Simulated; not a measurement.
# Mo4Sn8, r2SCAN: a self-consistent calculation at fixed positions

Program: an electronic-structure code (development build), plane waves with its own PAW datasets. The cell is a known structure type with other elements put in, at an estimated volume. It was generated, and needn't be a real material.

## Input

Lengths are in Å, energies in eV and positions fractional. Keys for the starting density, mixing and convergence are left out.

```yaml
crystal:
  lattice:
    - [0.0, 5.596673, 0.0]
    - [0.0, -2.798337, 9.503083]
    - [4.876555, 2.798337, 0.0]
  atoms:
    - { symbol: Mo, position: [0.87296, 0.74592, 0.0] }
    - { symbol: Mo, position: [0.12704, 0.25408, 0.0] }
    - { symbol: Mo, position: [0.37704, 0.75408, 0.5] }
    - { symbol: Mo, position: [0.12296, 0.24592, 0.5] }
    - { symbol: Sn, position: [0.58141, 0.16282, 0.0] }
    - { symbol: Sn, position: [0.41859, 0.83718, 0.0] }
    - { symbol: Sn, position: [0.66859, 0.33718, 0.5] }
    - { symbol: Sn, position: [0.83141, 0.66282, 0.5] }
    - { symbol: Sn, position: [0.83537, 0.0, 0.32926] }
    - { symbol: Sn, position: [0.16463, 0.0, 0.67074] }
    - { symbol: Sn, position: [0.41463, 0.5, 0.17074] }
    - { symbol: Sn, position: [0.08537, 0.5, 0.82926] }
kpoints:
  mp_grid: { grid: [4, 2, 4], shift: [0.0, 0.0, 0.5] }
magnetization:
  spin_polarized: false
scf:
  occupations: { method: fermi_dirac }
  lower_state_search: "off"
hamiltonian:
  pseudopotentials: { kind: paw }
  xc: r2scan
basis:
  ecutwfc: 500
```

## Result

- Free energy: -68178.6519 eV per cell, -5681.5543 eV per atom (its zero depends on the PAW datasets)
- Energy extrapolated to zero smearing: -68178.5409 eV per cell
- Valence electrons: 168
- k-points at the start of the run: 12
- Spin: not polarised

Electrons near each atom are the smooth valence density's integral over a sphere (radii in Å: Mo 1.40, Sn 1.40). The spheres may overlap, only waves up to 11 Å⁻¹ are summed, and the values aren't ionic charges.

| Atom | Electrons |
|---|---|
| Mo 1 | 12.63 |
| Mo 2 | 12.63 |
| Mo 3 | 12.63 |
| Mo 4 | 12.63 |
| Sn 5 | 12.27 |
| Sn 6 | 12.27 |
| Sn 7 | 12.27 |
| Sn 8 | 12.27 |
| Sn 9 | 12.29 |
| Sn 10 | 12.29 |
| Sn 11 | 12.29 |
| Sn 12 | 12.29 |

Long-wave Fourier components of the smooth valence density, as the integral over the cell of the density times exp(-iG·r), in electrons:

| h k l | d, Å | Re | Im |
|---|---|---|---|
| 0 2 0 | 4.752 | -19.6 | 0.00 |
| 1 0 0 | 4.703 | 7.21 | -7.21 |
| 1 0 1 | 4.703 | 7.21 | 7.21 |
| 1 -1 0 | 4.703 | 7.21 | 7.21 |
| 1 -1 1 | 4.703 | 7.21 | -7.21 |
| 0 1 1 | 4.339 | 0.83 | 0.00 |
| 0 1 -1 | 4.339 | 0.83 | 0.00 |
| 1 1 0 | 3.853 | -4.85 | -4.85 |
| 1 1 1 | 3.853 | -4.85 | 4.85 |
| 1 -2 0 | 3.853 | -4.85 | 4.85 |
| 1 -2 1 | 3.853 | -4.85 | -4.85 |
| 1 2 0 | 2.993 | 11.7 | -11.7 |
| 1 2 1 | 2.993 | 11.7 | 11.7 |
| 1 -3 0 | 2.993 | 11.7 | 11.7 |

This state isn't known to be the ground state.
